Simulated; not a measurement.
# Pd4As4Se4, r2SCAN: a self-consistent calculation at fixed positions

Program: an electronic-structure code (development build), plane waves with its own PAW datasets. The cell matches entry 9012263 of the Crystallography Open Database, at 1.022 times its volume per atom.

## Input

Lengths are in Å, energies in eV and positions fractional. Keys for the starting density, mixing and convergence are left out.

```yaml
crystal:
  lattice:
    - [6.1389251, 0.0, 0.0]
    - [0.0, 6.1389251, 0.0]
    - [0.0, 0.0, 6.1389251]
  atoms:
    - { symbol: Pd, position: [0.9939, 0.9939, 0.9939] }
    - { symbol: Pd, position: [0.5061, 0.0061, 0.4939] }
    - { symbol: Pd, position: [0.4939, 0.5061, 0.0061] }
    - { symbol: Pd, position: [0.0061, 0.4939, 0.5061] }
    - { symbol: As, position: [0.61403, 0.61403, 0.61403] }
    - { symbol: As, position: [0.88597, 0.38597, 0.11403] }
    - { symbol: As, position: [0.11403, 0.88597, 0.38597] }
    - { symbol: As, position: [0.38597, 0.11403, 0.88597] }
    - { symbol: Se, position: [0.3838, 0.3838, 0.3838] }
    - { symbol: Se, position: [0.1162, 0.6162, 0.8838] }
    - { symbol: Se, position: [0.8838, 0.1162, 0.6162] }
    - { symbol: Se, position: [0.6162, 0.8838, 0.1162] }
kpoints:
  mp_grid: { grid: [3, 3, 3], shift: [0.5, 0.5, 0.5] }
magnetization:
  spin_polarized: false
scf:
  occupations: { method: fermi_dirac }
  lower_state_search: "off"
hamiltonian:
  pseudopotentials: { kind: paw }
  xc: r2scan
basis:
  ecutwfc: 500
```

## Result

- Free energy: -69318.0391 eV per cell, -5776.5033 eV per atom (its zero depends on the PAW datasets)
- Energy extrapolated to zero smearing: -69317.9073 eV per cell
- Valence electrons: 196
- k-points at the start of the run: 4
- Spin: not polarised

Electrons near each atom are the smooth valence density's integral over a sphere (radii in Å: Pd 1.40, As 1.40, Se 1.40). The spheres may overlap, only waves up to 11 Å⁻¹ are summed, and the values aren't ionic charges.

| Atom | Electrons |
|---|---|
| Pd 1 | 17.42 |
| Pd 2 | 17.42 |
| Pd 3 | 17.42 |
| Pd 4 | 17.42 |
| As 5 | 13.96 |
| As 6 | 13.96 |
| As 7 | 13.96 |
| As 8 | 13.96 |
| Se 9 | 15.14 |
| Se 10 | 15.14 |
| Se 11 | 15.14 |
| Se 12 | 15.14 |

Long-wave Fourier components of the smooth valence density, as the integral over the cell of the density times exp(-iG·r), in electrons:

| h k l | d, Å | Re | Im |
|---|---|---|---|
| 0 1 1 | 4.341 | 0.00 | 4.15 |
| 0 1 -1 | 4.341 | 0.00 | 4.15 |
| 1 0 1 | 4.341 | 0.00 | 4.15 |
| 1 0 -1 | 4.341 | 0.00 | -4.15 |
| 1 1 0 | 4.341 | 0.00 | 4.15 |
| 1 -1 0 | 4.341 | 0.00 | 4.15 |
| 1 1 1 | 3.544 | 13.5 | 1.66 |
| 1 1 -1 | 3.544 | 13.5 | -1.66 |
| 1 -1 1 | 3.544 | 13.5 | -1.66 |
| 1 -1 -1 | 3.544 | 13.5 | 1.66 |
| 0 0 2 | 3.070 | 57.7 | 0.00 |
| 0 2 0 | 3.070 | 57.7 | 0.00 |
| 2 0 0 | 3.070 | 57.7 | 0.00 |
| 0 1 2 | 2.745 | 0.00 | 1.04 |

This state isn't known to be the ground state.
